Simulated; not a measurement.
# Ge2Sc2O8, LDA: a self-consistent calculation at fixed positions

Program: an electronic-structure code (development build), plane waves with its own PAW datasets. The cell is a known structure type with other elements put in, then strained and with its atoms displaced. It was generated, and needn't be a real material.

## Input

Lengths are in Å, energies in eV and positions fractional. Keys for the starting density, mixing and convergence are left out.

```yaml
crystal:
  lattice:
    - [-0.030247, 4.981645, -0.017985]
    - [5.031804, -0.030247, -0.01717]
    - [2.519735, 2.495556, -5.544032]
  atoms:
    - { symbol: Ge, position: [0.991136, 0.972265, 0.014997] }
    - { symbol: Ge, position: [0.766288, 0.268298, 0.501562] }
    - { symbol: Sc, position: [0.522717, 0.515159, 0.980795] }
    - { symbol: Sc, position: [0.272313, 0.750251, 0.484989] }
    - { symbol: O, position: [0.198197, 0.347341, 0.850655] }
    - { symbol: O, position: [0.10698, 0.201203, 0.343773] }
    - { symbol: O, position: [0.954936, 0.790149, 0.833864] }
    - { symbol: O, position: [0.5687, 0.448559, 0.309356] }
    - { symbol: O, position: [0.545967, 0.880666, 0.639961] }
    - { symbol: O, position: [0.658896, 0.047635, 0.136639] }
    - { symbol: O, position: [0.768949, 0.462828, 0.65411] }
    - { symbol: O, position: [0.227269, 0.821557, 0.143243] }
kpoints:
  mp_grid: { grid: [4, 4, 3], shift: [0.0, 0.0, 0.0] }
magnetization:
  spin_polarized: false
scf:
  occupations: { method: fermi_dirac }
  lower_state_search: "off"
hamiltonian:
  pseudopotentials: { kind: paw }
  xc: lda
basis:
  ecutwfc: 420
```

## Result

- Free energy: -17055.2868 eV per cell, -1421.2739 eV per atom (its zero depends on the PAW datasets)
- Energy extrapolated to zero smearing: -17055.1531 eV per cell
- Valence electrons: 98
- k-points at the start of the run: 26
- Spin: not polarised

Electrons near each atom are the smooth valence density's integral over a sphere (radii in Å: Ge 1.40, Sc 1.40, O 0.95). The spheres may overlap, only waves up to 11 Å⁻¹ are summed, and the values aren't ionic charges.

| Atom | Electrons |
|---|---|
| Ge 1 | 15.10 |
| Ge 2 | 14.79 |
| Sc 3 | 9.56 |
| Sc 4 | 9.40 |
| O 5 | 5.57 |
| O 6 | 5.64 |
| O 7 | 5.62 |
| O 8 | 5.59 |
| O 9 | 5.57 |
| O 10 | 5.73 |
| O 11 | 5.76 |
| O 12 | 5.68 |

Long-wave Fourier components of the smooth valence density, as its integral over the cell times exp(-iG·r), in electrons:

| h k l | d, Å | Re | Im |
|---|---|---|---|
| 0 0 1 | 5.526 | 1.32 | -1.00 |
| 0 1 1 | 4.591 | 4.39 | 2.76 |
| 0 1 0 | 4.567 | 2.76 | -0.77 |
| 1 0 1 | 4.554 | 2.66 | -3.91 |
| 1 0 0 | 4.529 | 2.86 | 6.41 |
| 1 -1 0 | 3.562 | 1.02 | -1.55 |
| 1 1 1 | 3.519 | -0.51 | 2.96 |
| 1 -1 1 | 2.994 | 28.7 | -1.12 |
| 1 -1 -1 | 2.993 | 27.9 | -2.79 |
| 0 1 2 | 2.982 | 12.8 | -11.9 |
| 1 1 2 | 2.982 | 25.4 | -2.70 |
| 1 0 2 | 2.972 | 13.6 | 11.3 |
| 0 1 -1 | 2.963 | 12.6 | 14.3 |
| 1 1 0 | 2.955 | 28.4 | -4.62 |

This state isn't known to be the ground state.
